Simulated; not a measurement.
# Tl2Ag2Si4, a composed functional: a self-consistent calculation at fixed positions

Program: an electronic-structure code (development build), plane waves with its own PAW datasets. The cell is a known structure type with other elements put in, then strained and with its atoms displaced. It was generated, and needn't be a real material.

## Input

Lengths are in Å, energies in eV and positions fractional. Keys for the starting density, mixing and convergence are left out.

```yaml
crystal:
  lattice:
    - [4.542821, 3.719049, -0.06816]
    - [4.403657, -3.543682, 0.069938]
    - [-0.001066, 0.104316, -5.410434]
  atoms:
    - { symbol: Tl, position: [0.227076, 0.770606, 0.741861] }
    - { symbol: Tl, position: [0.776352, 0.232219, 0.249912] }
    - { symbol: Ag, position: [0.490608, 0.495374, 0.002927] }
    - { symbol: Ag, position: [0.502433, 0.503992, 0.49361] }
    - { symbol: Si, position: [0.685998, 0.973698, 0.740068] }
    - { symbol: Si, position: [0.321525, 0.021054, 0.240122] }
    - { symbol: Si, position: [0.971617, 0.682123, 0.263786] }
    - { symbol: Si, position: [0.016891, 0.322582, 0.758797] }
kpoints:
  mp_grid: { grid: [3, 3, 4], shift: [0.0, 0.0, 0.0] }
magnetization:
  spin_polarized: false
scf:
  occupations: { method: gaussian, width: 0.0178 }
  lower_state_search: "off"
hamiltonian:
  pseudopotentials: { kind: paw }
  xc: { exchange: r2scan, correlation: pbe }
basis:
  ecutwfc: 500
```

## Result

- Free energy: -40666.5578 eV per cell, -5083.3197 eV per atom (its zero depends on the PAW datasets)
- Energy extrapolated to zero smearing: -40666.5573 eV per cell
- Valence electrons: 80
- k-points at the start of the run: 19
- Spin: not polarised

Electrons near each atom are the smooth valence density's integral over a sphere (radii in Å: Tl 1.40, Ag 1.40, Si 1.40). The spheres may overlap, only waves up to 11 Å⁻¹ are summed, and the values aren't ionic charges.

| Atom | Electrons |
|---|---|
| Tl 1 | 11.55 |
| Tl 2 | 11.56 |
| Ag 3 | 18.30 |
| Ag 4 | 18.46 |
| Si 5 | 2.76 |
| Si 6 | 2.75 |
| Si 7 | 2.77 |
| Si 8 | 2.77 |

Long-wave Fourier components of the smooth valence density, as its integral over the cell times exp(-iG·r), in electrons:

| h k l | d, Å | Re | Im |
|---|---|---|---|
| 1 0 0 | 5.744 | -27.0 | -0.52 |
| 0 1 0 | 5.530 | -27.7 | 0.04 |
| 0 0 1 | 5.407 | -0.60 | -0.97 |
| 1 1 0 | 4.471 | 45.3 | 0.34 |
| 1 0 1 | 3.996 | 14.5 | -0.11 |
| 0 1 -1 | 3.926 | 14.5 | -2.47 |
| 1 0 -1 | 3.881 | -14.5 | -1.66 |
| 0 1 1 | 3.809 | -14.4 | -0.52 |
| 1 -1 0 | 3.627 | 10.8 | 0.59 |
| 1 1 -1 | 3.448 | 0.14 | 2.20 |
| 1 1 1 | 3.443 | -0.96 | 0.70 |
| 1 -1 1 | 3.067 | 0.18 | -0.40 |
| 1 -1 -1 | 2.960 | 0.20 | 1.12 |
| 2 0 0 | 2.872 | 12.3 | 1.51 |

This state isn't known to be the ground state.
